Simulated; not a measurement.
# Ir5Th, PBE: a self-consistent calculation at fixed positions

Program: an electronic-structure code (development build), plane waves with its own PAW datasets. The cell is strained, with displaced atoms. It was generated, and needn't be a real material.

## Input

Lengths are in Å, energies in eV and positions fractional. Keys for the starting density, mixing and convergence are left out.

```yaml
crystal:
  lattice:
    - [5.211045, 0.026438, -0.041576]
    - [-2.582627, 4.616561, 0.114525]
    - [-0.033542, 0.087323, 4.316797]
  atoms:
    - { symbol: Ir, position: [0.286198, 0.669962, 0.004669] }
    - { symbol: Ir, position: [0.7274, 0.331987, 0.012767] }
    - { symbol: Ir, position: [0.524223, 0.042335, 0.518405] }
    - { symbol: Ir, position: [0.517187, 0.532122, 0.496705] }
    - { symbol: Ir, position: [0.995473, 0.51779, 0.464815] }
    - { symbol: Th, position: [0.017044, 0.019039, 0.019008] }
kpoints:
  mp_grid: { grid: [4, 4, 4], shift: [0.5, 0.0, 0.5] }
magnetization:
  spin_polarized: false
scf:
  occupations: { method: fermi_dirac }
  lower_state_search: "off"
hamiltonian:
  pseudopotentials: { kind: paw }
  xc: pbe
basis:
  ecutwfc: 420
```

## Result

- Free energy: -72911.1608 eV per cell, -12151.8601 eV per atom (its zero depends on the PAW datasets)
- Energy extrapolated to zero smearing: -72911.0564 eV per cell
- Valence electrons: 97
- k-points at the start of the run: 32
- Spin: not polarised

Electrons near each atom are the smooth valence density's integral over a sphere (radii in Å: Ir 1.40, Th 1.40). The spheres may overlap, only waves up to 11 Å⁻¹ are summed, and the values aren't ionic charges.

| Atom | Electrons |
|---|---|
| Ir 1 | 16.36 |
| Ir 2 | 16.51 |
| Ir 3 | 16.25 |
| Ir 4 | 16.12 |
| Ir 5 | 16.61 |
| Th 6 | 8.65 |

Long-wave Fourier components of the smooth valence density, as its integral over the cell times exp(-iG·r), in electrons:

| h k l | d, Å | Re | Im |
|---|---|---|---|
| 0 1 0 | 4.627 | -19.4 | -0.12 |
| 1 0 0 | 4.561 | -10.9 | 3.28 |
| 1 -1 0 | 4.520 | -26.4 | -1.28 |
| 0 0 1 | 4.314 | -5.88 | -3.84 |
| 0 1 1 | 3.221 | 4.61 | 2.82 |
| 1 -1 -1 | 3.175 | -1.40 | 1.06 |
| 1 0 1 | 3.143 | 11.2 | -6.88 |
| 1 0 -1 | 3.125 | 10.3 | 0.28 |
| 0 1 -1 | 3.093 | 4.05 | -4.55 |
| 1 -1 1 | 3.069 | -2.42 | 3.47 |
| 1 1 0 | 2.667 | 10.9 | 0.21 |
| 1 -2 0 | 2.642 | 10.7 | -3.78 |
| 2 -1 0 | 2.605 | 7.09 | -2.94 |
| 0 2 0 | 2.313 | 14.1 | -8.47 |

This state isn't known to be the ground state.
